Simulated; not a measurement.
# Cl6Cr2Cs2, r2SCAN: a self-consistent calculation at fixed positions

Program: an electronic-structure code (development build), plane waves with its own PAW datasets. The cell is a slab in vacuum. It was generated, and needn't be a real material.

## Input

Lengths are in Å, energies in eV and positions fractional. Keys for the starting density, mixing and convergence are left out.

```yaml
crystal:
  lattice:
    - [6.243404, 0.0, 0.0]
    - [0.026475, 7.216342, 0.0]
    - [0.0, 0.0, 15.752578]
  atoms:
    - { symbol: Cl, position: [0.264175, 0.998774, 0.26788] }
    - { symbol: Cl, position: [0.766436, 0.758622, 0.333718] }
    - { symbol: Cl, position: [0.270624, 0.51606, 0.266393] }
    - { symbol: Cl, position: [0.76256, 0.507769, 0.138183] }
    - { symbol: Cl, position: [0.265707, 0.751345, 0.071505] }
    - { symbol: Cl, position: [0.775948, 0.992608, 0.136683] }
    - { symbol: Cr, position: [0.991985, 0.759115, 0.19997], spin: 3.0 }
    - { symbol: Cr, position: [0.501959, 0.759003, 0.2038], spin: -3.0 }
    - { symbol: Cs, position: [0.74412, 0.255195, 0.338169] }
    - { symbol: Cs, position: [0.261773, 0.252317, 0.070949] }
kpoints:
  mp_grid: { grid: [3, 3, 1], shift: [0.0, 0.0, 0.0] }
magnetization:
  spin_polarized: true
scf:
  occupations: { method: fermi_dirac }
hamiltonian:
  pseudopotentials: { kind: paw }
  xc: r2scan
basis:
  ecutwfc: 500
```

## Result

- Free energy: -24655.3272 eV per cell, -2465.5327 eV per atom (its zero depends on the PAW datasets)
- Energy extrapolated to zero smearing: -24655.2808 eV per cell
- Valence electrons: 88
- k-points at the start of the run: 5
- Spin: collinear
- Total spin moment of the cell: about 0.0 μB

Electrons near each atom are the smooth valence density's integral over a sphere (radii in Å: Cl 1.28, Cr 1.40, Cs 1.40). The spheres may overlap, only waves up to 11 Å⁻¹ are summed, and the values aren't ionic charges. The spin moments are the program's own, from other spheres that don't overlap.

| Atom | Electrons | Spin moment, μB |
|---|---|---|
| Cl 1 | 6.24 | 0.03 |
| Cl 2 | 6.24 | 0.00 |
| Cl 3 | 6.24 | -0.04 |
| Cl 4 | 6.24 | 0.04 |
| Cl 5 | 6.23 | -0.01 |
| Cl 6 | 6.26 | -0.02 |
| Cr 7 | 12.90 | 3.40 |
| Cr 8 | 12.87 | -3.49 |
| Cs 9 | 6.67 | 0.00 |
| Cs 10 | 6.67 | 0.00 |

Long-wave Fourier components of the smooth valence density, as its integral over the cell times exp(-iG·r), in electrons:

| h k l | d, Å | Re | Im |
|---|---|---|---|
| 0 0 1 | 15.753 | 21.6 | -70.2 |
| 0 0 2 | 7.876 | -33.7 | -23.2 |
| 0 1 0 | 7.216 | 1.53 | 25.4 |
| 0 1 1 | 6.561 | 24.5 | 6.24 |
| 0 1 -1 | 6.561 | -23.9 | 9.06 |
| 1 0 0 | 6.243 | -0.59 | 0.73 |
| 1 0 1 | 5.804 | 3.34 | -7.75 |
| 1 0 -1 | 5.804 | -2.92 | -8.62 |
| 0 1 2 | 5.321 | 12.9 | -20.9 |
| 0 1 -2 | 5.321 | -15.1 | -19.8 |
| 0 0 3 | 5.251 | -10.3 | 7.37 |
| 1 0 2 | 4.893 | -4.47 | -4.80 |
| 1 0 -2 | 4.893 | 5.52 | -2.86 |
| 1 1 0 | 4.730 | 0.08 | 0.67 |

This state isn't known to be the ground state.
